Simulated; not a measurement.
# F6PtZn, r2SCAN: a self-consistent calculation at fixed positions

Program: an electronic-structure code (development build), plane waves with its own PAW datasets. The cell is a slab in vacuum. It was generated, and needn't be a real material.

## Input

Lengths are in Å, energies in eV and positions fractional. Keys for the starting density, mixing and convergence are left out.

```yaml
crystal:
  lattice:
    - [5.387621, 0.0, 0.0]
    - [-0.007163, 4.940874, 0.0]
    - [0.0, 0.0, 20.56333316]
  atoms:
    - { symbol: F, position: [0.403705, 0.234615, 0.56425139] }
    - { symbol: F, position: [0.694883, 0.154726, 0.44402948] }
    - { symbol: F, position: [0.594008, 0.687932, 0.48888811] }
    - { symbol: F, position: [0.914798, 0.971657, 0.54643813] }
    - { symbol: F, position: [0.073947, 0.516479, 0.49218617] }
    - { symbol: F, position: [0.143383, 0.028711, 0.43574861] }
    - { symbol: Pt, position: [0.88784, 0.853381, 0.46552528] }
    - { symbol: Zn, position: [0.340523, 0.346463, 0.47841722] }
kpoints:
  mp_grid: { grid: [4, 4, 1], shift: [0.0, 0.5, 0.0] }
magnetization:
  spin_polarized: false
scf:
  occupations: { method: fermi_dirac }
hamiltonian:
  pseudopotentials: { kind: paw }
  xc: r2scan
basis:
  ecutwfc: 500
```

## Result

- Free energy: -20713.6843 eV per cell, -2589.2105 eV per atom (its zero depends on the PAW datasets)
- Energy extrapolated to zero smearing: -20713.6641 eV per cell
- Valence electrons: 72
- k-points at the start of the run: 8
- Spin: not polarised

Electrons near each atom are the smooth valence density's integral over a sphere (radii in Å: F 0.96, Pt 1.40, Zn 1.40). The spheres may overlap, only waves up to 11 Å⁻¹ are summed, and the values aren't ionic charges.

| Atom | Electrons |
|---|---|
| F 1 | 6.66 |
| F 2 | 6.77 |
| F 3 | 6.80 |
| F 4 | 6.73 |
| F 5 | 6.82 |
| F 6 | 6.93 |
| Pt 7 | 18.29 |
| Zn 8 | 12.06 |

Long-wave Fourier components of the smooth valence density, as its integral over the cell times exp(-iG·r), in electrons:

| h k l | d, Å | Re | Im |
|---|---|---|---|
| 0 0 1 | 20.563 | -69.0 | -6.39 |
| 0 0 2 | 10.282 | 60.6 | 12.1 |
| 0 0 3 | 6.854 | -48.1 | -16.6 |
| 1 0 0 | 5.388 | 7.93 | 2.15 |
| 1 0 1 | 5.212 | -6.03 | -5.11 |
| 1 0 -1 | 5.212 | -9.29 | 0.78 |
| 0 0 4 | 5.141 | 33.7 | 19.7 |
| 0 1 0 | 4.941 | 11.0 | -2.23 |
| 0 1 1 | 4.804 | -8.04 | -0.76 |
| 0 1 -1 | 4.804 | -11.4 | 3.86 |
| 1 0 2 | 4.772 | 3.89 | 7.43 |
| 1 0 -2 | 4.772 | 9.87 | -3.09 |
| 0 1 2 | 4.453 | 3.03 | 4.38 |
| 0 1 -2 | 4.453 | 9.17 | -3.73 |

This state isn't known to be the ground state.
